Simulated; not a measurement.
# Co6Y2, a composed functional: a self-consistent calculation at fixed positions

Program: an electronic-structure code (development build), plane waves with its own PAW datasets. The cell is a known structure type with other elements put in, then strained and with its atoms displaced. It was generated, and needn't be a real material.

## Input

Lengths are in Å, energies in eV and positions fractional. Keys for the starting density, mixing and convergence are left out.

```yaml
crystal:
  lattice:
    - [2.884196, 4.669863, 0.058306]
    - [-2.902746, 4.680572, 0.015917]
    - [0.03411, 0.034483, 4.383309]
  atoms:
    - { symbol: Co, position: [0.839552, 0.791322, 0.217435] }
    - { symbol: Co, position: [0.201137, 0.633667, 0.725753] }
    - { symbol: Co, position: [0.3158, 0.778328, 0.26721] }
    - { symbol: Co, position: [0.185089, 0.14463, 0.782444] }
    - { symbol: Co, position: [0.790087, 0.369034, 0.250794] }
    - { symbol: Co, position: [0.662219, 0.156995, 0.733581] }
    - { symbol: "Y", position: [0.337359, 0.31527, 0.238147] }
    - { symbol: "Y", position: [0.700345, 0.621813, 0.76011] }
kpoints:
  mp_grid: { grid: [4, 4, 4], shift: [0.0, 0.5, 0.5] }
magnetization:
  spin_polarized: false
scf:
  occupations: { method: cold, width: 0.0407 }
  lower_state_search: "off"
hamiltonian:
  pseudopotentials: { kind: paw }
  xc: { exchange: r2scan, correlation: pbesol }
basis:
  ecutwfc: 500
```

## Result

- Free energy: -38541.2644 eV per cell, -4817.6580 eV per atom (its zero depends on the PAW datasets)
- Energy extrapolated to zero smearing: -38541.2644 eV per cell
- Valence electrons: 124
- k-points at the start of the run: 32
- Spin: not polarised

Electrons near each atom are the smooth valence density's integral over a sphere (radii in Å: Co 1.39, Y 1.40). The spheres may overlap, only waves up to 11 Å⁻¹ are summed, and the values aren't ionic charges.

| Atom | Electrons |
|---|---|
| Co 1 | 16.64 |
| Co 2 | 16.71 |
| Co 3 | 16.68 |
| Co 4 | 16.55 |
| Co 5 | 16.80 |
| Co 6 | 16.59 |
| Y 7 | 9.31 |
| Y 8 | 9.34 |

Long-wave Fourier components of the smooth valence density, as its integral over the cell times exp(-iG·r), in electrons:

| h k l | d, Å | Re | Im |
|---|---|---|---|
| 0 1 0 | 4.929 | -5.32 | 3.30 |
| 1 0 0 | 4.912 | 1.66 | -1.02 |
| 1 1 0 | 4.675 | 9.03 | 2.73 |
| 0 0 1 | 4.383 | 1.62 | -0.15 |
| 1 0 1 | 3.305 | 17.2 | 0.32 |
| 0 1 -1 | 3.283 | -15.5 | -9.36 |
| 0 1 1 | 3.268 | 20.1 | 6.60 |
| 1 0 -1 | 3.236 | -11.5 | 3.27 |
| 1 1 1 | 3.223 | -17.1 | -4.95 |
| 1 1 -1 | 3.172 | 4.52 | 0.05 |
| 1 -1 0 | 2.893 | -13.2 | -7.47 |
| 1 2 0 | 2.748 | -16.8 | 5.23 |
| 2 1 0 | 2.739 | -13.3 | -8.25 |
| 0 2 0 | 2.465 | -32.1 | -12.9 |

This state isn't known to be the ground state.
